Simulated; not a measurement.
# Co2TbSi2, a composed functional: a self-consistent calculation at fixed positions

Program: an electronic-structure code (development build), plane waves with its own PAW datasets. The cell is a known structure type with other elements put in, then strained and with its atoms displaced. It was generated, and needn't be a real material.

## Input

Lengths are in Å, energies in eV and positions fractional. Keys for the starting density, mixing and convergence are left out.

```yaml
crystal:
  lattice:
    - [0.024199, 3.969975, 0.032851]
    - [3.96357, 0.024199, -0.008192]
    - [2.00473, 1.953591, -5.181611]
  atoms:
    - { symbol: Co, position: [0.775946, 0.28997, 0.456893] }
    - { symbol: Co, position: [0.304278, 0.818, 0.493103] }
    - { symbol: Tb, position: [0.987158, 0.972481, 0.022727] }
    - { symbol: Si, position: [0.330843, 0.326048, 0.239966] }
    - { symbol: Si, position: [0.634208, 0.642077, 0.765753] }
kpoints:
  mp_grid: { grid: [5, 5, 4], shift: [0.5, 0.5, 0.5] }
magnetization:
  spin_polarized: false
scf:
  occupations: { method: fermi_dirac }
  lower_state_search: "off"
hamiltonian:
  pseudopotentials: { kind: paw }
  xc: { exchange: rpbe, correlation: lyp }
basis:
  ecutwfc: 420
```

## Result

- Free energy: -21485.3615 eV per cell, -4297.0723 eV per atom (its zero depends on the PAW datasets)
- Energy extrapolated to zero smearing: -21485.1241 eV per cell
- Valence electrons: 61
- k-points at the start of the run: 50
- Spin: not polarised

Electrons near each atom are the smooth valence density's integral over a sphere (radii in Å: Co 1.39, Tb 1.40, Si 1.40). The spheres may overlap, only waves up to 11 Å⁻¹ are summed, and the values aren't ionic charges.

| Atom | Electrons |
|---|---|
| Co 1 | 16.85 |
| Co 2 | 16.94 |
| Tb 3 | 16.92 |
| Si 4 | 4.10 |
| Si 5 | 3.49 |

Long-wave Fourier components of the smooth valence density, as its integral over the cell times exp(-iG·r), in electrons:

| h k l | d, Å | Re | Im |
|---|---|---|---|
| 0 0 1 | 5.193 | -14.0 | -7.02 |
| 1 0 0 | 3.729 | 9.00 | 1.45 |
| 0 1 1 | 3.708 | 4.77 | 1.17 |
| 0 1 0 | 3.698 | 13.6 | 1.29 |
| 1 0 1 | 3.687 | 15.9 | -1.64 |
| 1 1 1 | 2.822 | -8.64 | 11.5 |
| 1 -1 0 | 2.788 | -11.6 | -3.11 |
| 1 0 -1 | 2.631 | 10.7 | 2.74 |
| 0 1 2 | 2.613 | 18.1 | -1.27 |
| 0 1 -1 | 2.602 | 11.4 | 3.09 |
| 0 0 2 | 2.597 | 30.0 | 4.21 |
| 1 0 2 | 2.588 | 3.38 | -2.50 |
| 1 1 0 | 2.489 | 27.6 | -10.1 |
| 1 -1 -1 | 2.471 | 32.3 | -1.09 |

This state isn't known to be the ground state.
